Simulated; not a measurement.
# S2TeCo2, a composed functional: a self-consistent calculation at fixed positions

Program: an electronic-structure code (development build), plane waves with its own PAW datasets. The cell is a known structure type with other elements put in, then strained and with its atoms displaced. It was generated, and needn't be a real material.

## Input

Lengths are in Å, energies in eV and positions fractional. Keys for the starting density, mixing and convergence are left out.

```yaml
crystal:
  lattice:
    - [0.034368, 3.853173, -0.013695]
    - [3.835979, 0.034368, -0.011831]
    - [1.955661, 1.967485, -6.621192]
  atoms:
    - { symbol: S, position: [0.312903, 0.33572, 0.289107] }
    - { symbol: S, position: [0.669517, 0.642579, 0.656623] }
    - { symbol: Te, position: [0.08059, 0.054917, 0.030056] }
    - { symbol: Co, position: [0.714751, 0.176657, 0.534805] }
    - { symbol: Co, position: [0.269276, 0.782091, 0.527118] }
kpoints:
  mp_grid: { grid: [3, 3, 2], shift: [0, 0, 0] }
magnetization:
  spin_polarized: false
scf:
  occupations: { method: fermi_dirac, width: 0.0526 }
hamiltonian:
  pseudopotentials: { kind: paw }
  xc:
    exchange: pbe
    correlation: pbe
    exx: { coeff: 0.112, omega: 0.247 }
basis:
  ecutwfc: 420
```

## Result

The hybrid ran on the mesh above. Its free energy and density were then corrected to a 5×5×3 mesh, by adding the change that a PBE run showed between the two meshes.

- Free energy: -19034.7448 eV per cell, -3806.9490 eV per atom (its zero depends on the PAW datasets)
- Valence electrons: 62
- k-points at the start of the run: 10
- Spin: not polarised

Electrons near each atom are the smooth valence density's integral over a sphere (radii in Å: S 1.32, Te 1.40, Co 1.39). The spheres may overlap, only waves up to 11 Å⁻¹ are summed, and the values aren't ionic charges.

| Atom | Electrons |
|---|---|
| S 1 | 5.19 |
| S 2 | 5.99 |
| Te 3 | 13.85 |
| Co 4 | 17.19 |
| Co 5 | 17.15 |

Long-wave Fourier components of the smooth valence density, as its integral over the cell times exp(-iG·r), in electrons:

| h k l | d, Å | Re | Im |
|---|---|---|---|
| 0 0 1 | 6.608 | -21.2 | 2.80 |
| 1 0 1 | 3.706 | 8.13 | -8.61 |
| 1 0 0 | 3.692 | 1.82 | -5.64 |
| 0 1 1 | 3.689 | -2.42 | -5.86 |
| 0 1 0 | 3.678 | 15.3 | -2.73 |
| 0 0 2 | 3.304 | 30.0 | -15.1 |
| 1 0 2 | 2.910 | 7.16 | -4.24 |
| 0 1 2 | 2.901 | 17.9 | -5.91 |
| 1 0 -1 | 2.890 | 17.9 | -2.18 |
| 0 1 -1 | 2.884 | 5.26 | -4.65 |
| 1 1 1 | 2.743 | -12.8 | -5.83 |
| 1 -1 0 | 2.694 | -11.0 | 0.52 |
| 1 1 2 | 2.542 | 21.8 | -12.4 |
| 1 1 0 | 2.525 | 23.1 | -2.68 |

This state isn't known to be the ground state.
